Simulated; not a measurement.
# Cr2O8Nd2, a composed functional: a self-consistent calculation at fixed positions

Program: an electronic-structure code (development build), plane waves with its own PAW datasets. The cell is a slab in vacuum. It was generated, and needn't be a real material.

## Input

Lengths are in Å, energies in eV and positions fractional. Keys for the starting density, mixing and convergence are left out.

```yaml
crystal:
  lattice:
    - [6.21005, 0.0, 0.0]
    - [-1.834397, 5.874891, 0.0]
    - [0.0, 0.0, 14.150514]
  atoms:
    - { symbol: Cr, position: [0.084775, 0.400894, 0.137217] }
    - { symbol: Cr, position: [0.478957, 0.026396, 0.205799] }
    - { symbol: O, position: [0.322286, 0.5518, 0.068973] }
    - { symbol: O, position: [0.466609, 0.087774, 0.088757] }
    - { symbol: O, position: [0.983757, 0.159599, 0.071438] }
    - { symbol: O, position: [0.660261, 0.896285, 0.221884] }
    - { symbol: O, position: [0.212064, 0.94123, 0.26475] }
    - { symbol: O, position: [0.935301, 0.61085, 0.122235] }
    - { symbol: O, position: [0.586473, 0.272104, 0.276721] }
    - { symbol: O, position: [0.150087, 0.422346, 0.250353] }
    - { symbol: Nd, position: [0.679022, 0.806187, 0.04637] }
    - { symbol: Nd, position: [0.880123, 0.684065, 0.294002] }
kpoints:
  mp_grid: { grid: [3, 3, 1], shift: [0.0, 0.5, 0.0] }
magnetization:
  spin_polarized: false
scf:
  occupations: { method: gaussian, width: 0.0106 }
  lower_state_search: "off"
hamiltonian:
  pseudopotentials: { kind: paw }
  xc:
    exchange: { pbe: { weight: 1.0, kappa: 0.779, mu: 0.1139 } }
    correlation: { pbe: { weight: 1.0, beta: 0.0357 } }
basis:
  ecutwfc: 420
```

## Result

- Free energy: -25646.0476 eV per cell, -2137.1706 eV per atom (its zero depends on the PAW datasets)
- Energy extrapolated to zero smearing: -25646.0452 eV per cell
- Valence electrons: 104
- k-points at the start of the run: 5
- Spin: not polarised

Electrons near each atom are the smooth valence density's integral over a sphere (radii in Å: Cr 1.40, O 0.95, Nd 1.40). The spheres may overlap, only waves up to 11 Å⁻¹ are summed, and the values aren't ionic charges.

| Atom | Electrons |
|---|---|
| Cr 1 | 15.64 |
| Cr 2 | 16.05 |
| O 3 | 5.59 |
| O 4 | 5.58 |
| O 5 | 5.62 |
| O 6 | 5.81 |
| O 7 | 5.61 |
| O 8 | 5.59 |
| O 9 | 5.53 |
| O 10 | 5.62 |
| Nd 11 | 11.48 |
| Nd 12 | 11.50 |

Long-wave Fourier components of the smooth valence density, as its integral over the cell times exp(-iG·r), in electrons:

| h k l | d, Å | Re | Im |
|---|---|---|---|
| 0 0 1 | 14.150 | 41.5 | -76.4 |
| 0 0 2 | 7.075 | -25.3 | -38.7 |
| 1 0 0 | 5.928 | 1.24 | 3.34 |
| 0 1 0 | 5.875 | 3.65 | 5.66 |
| 1 0 1 | 5.468 | -0.68 | -1.33 |
| 1 0 -1 | 5.468 | -1.06 | 1.59 |
| 0 1 1 | 5.426 | 2.59 | -2.81 |
| 0 1 -1 | 5.426 | -1.10 | 4.07 |
| 1 -1 0 | 4.980 | -11.9 | 6.88 |
| 0 0 3 | 4.717 | -4.46 | 0.79 |
| 1 -1 1 | 4.698 | -4.93 | 34.2 |
| 1 -1 -1 | 4.698 | 0.69 | 5.46 |
| 1 0 2 | 4.544 | -4.45 | 2.28 |
| 1 0 -2 | 4.544 | 6.16 | 3.67 |

This state isn't known to be the ground state.
